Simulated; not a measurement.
# Se15Re8, r2SCAN: a self-consistent calculation at fixed positions

Program: an electronic-structure code (development build), plane waves with its own PAW datasets. The cell is a crystal's, with a point defect. It was generated, and needn't be a real material.

## Input

Lengths are in Å, energies in eV and positions fractional. Keys for the starting density, mixing and convergence are left out.

```yaml
crystal:
  lattice:
    - [6.821531, -0.012613, -0.022816]
    - [0.0753, 9.63841, 6.547058]
    - [-0.234811, -2.123276, 6.53212]
  atoms:
    - { symbol: Se, position: [0.108197, 0.239204, 0.963415] }
    - { symbol: Se, position: [0.642095, 0.744767, 0.475898] }
    - { symbol: Se, position: [0.399782, 0.254207, 0.517091] }
    - { symbol: Se, position: [0.917937, 0.749823, 0.021375] }
    - { symbol: Re, position: [0.138119, 0.160625, 0.326064] }
    - { symbol: Re, position: [0.656079, 0.645259, 0.849105] }
    - { symbol: Re, position: [0.369794, 0.360996, 0.128989] }
    - { symbol: Re, position: [0.817499, 0.865304, 0.64457] }
    - { symbol: Se, position: [0.83916, 0.494801, 0.748917] }
    - { symbol: Se, position: [0.362392, 0.989092, 0.203501] }
    - { symbol: Se, position: [0.637433, 0.007874, 0.746473] }
    - { symbol: Se, position: [0.119624, 0.514008, 0.260386] }
    - { symbol: Se, position: [0.627774, 0.482174, 0.213091] }
    - { symbol: Se, position: [0.123495, 0.01431, 0.671702] }
    - { symbol: Se, position: [0.867078, 0.006483, 0.27484] }
    - { symbol: Se, position: [0.880985, 0.251389, 0.464729] }
    - { symbol: Se, position: [0.357168, 0.740819, 0.988138] }
    - { symbol: Se, position: [0.599685, 0.259193, 0.048604] }
    - { symbol: Se, position: [0.146376, 0.741609, 0.529074] }
    - { symbol: Re, position: [0.932868, 0.393052, 0.125011] }
    - { symbol: Re, position: [0.417093, 0.861611, 0.613533] }
    - { symbol: Re, position: [0.567405, 0.128864, 0.367326] }
    - { symbol: Re, position: [0.069494, 0.627587, 0.875096] }
kpoints:
  mp_grid: { grid: [3, 2, 3], shift: [0.5, 0.5, 0.0] }
magnetization:
  spin_polarized: false
scf:
  occupations: { method: fermi_dirac, width: 0.0132 }
  lower_state_search: "off"
hamiltonian:
  pseudopotentials: { kind: paw }
  xc: r2scan
basis:
  ecutwfc: 500
```

## Result

- Free energy: -169219.7432 eV per cell, -7357.3801 eV per atom (its zero depends on the PAW datasets)
- Energy extrapolated to zero smearing: -169219.7432 eV per cell
- Valence electrons: 360
- k-points at the start of the run: 9
- Spin: not polarised

Electrons near each atom are the smooth valence density's integral over a sphere (radii in Å: Se 1.40, Re 1.40). The spheres may overlap, only waves up to 11 Å⁻¹ are summed, and the values aren't ionic charges.

| Atom | Electrons |
|---|---|
| Se 1 | 15.10 |
| Se 2 | 15.35 |
| Se 3 | 15.23 |
| Se 4 | 15.34 |
| Re 5 | 13.75 |
| Re 6 | 13.63 |
| Re 7 | 13.89 |
| Re 8 | 13.78 |
| Se 9 | 15.22 |
| Se 10 | 14.91 |
| Se 11 | 15.22 |
| Se 12 | 15.26 |
| Se 13 | 15.26 |
| Se 14 | 15.07 |
| Se 15 | 15.04 |
| Se 16 | 15.23 |
| Se 17 | 15.09 |
| Se 18 | 15.67 |
| Se 19 | 15.16 |
| Re 20 | 13.83 |
| Re 21 | 13.62 |
| Re 22 | 13.81 |
| Re 23 | 13.89 |

Long-wave Fourier components of the smooth valence density, as its integral over the cell times exp(-iG·r), in electrons:

| h k l | d, Å | Re | Im |
|---|---|---|---|
| 0 1 0 | 11.191 | 10.0 | -1.68 |
| 1 0 0 | 6.816 | 9.44 | 11.7 |
| 0 0 1 | 6.596 | -0.92 | -19.5 |
| 0 1 1 | 6.534 | -110 | 12.6 |
| 1 1 0 | 5.858 | -27.3 | -6.80 |
| 1 -1 0 | 5.786 | -10.9 | -14.9 |
| 0 2 0 | 5.595 | -27.1 | -4.01 |
| 0 1 -1 | 5.095 | 6.71 | -13.1 |
| 0 2 1 | 5.011 | 5.42 | -11.2 |
| 1 0 -1 | 4.836 | 24.1 | -12.0 |
| 1 -1 -1 | 4.791 | -7.78 | -9.61 |
| 1 0 1 | 4.650 | -9.21 | 2.79 |
| 1 1 1 | 4.646 | 10.0 | -10.9 |
| 1 2 0 | 4.354 | 4.19 | 7.38 |

This state isn't known to be the ground state.
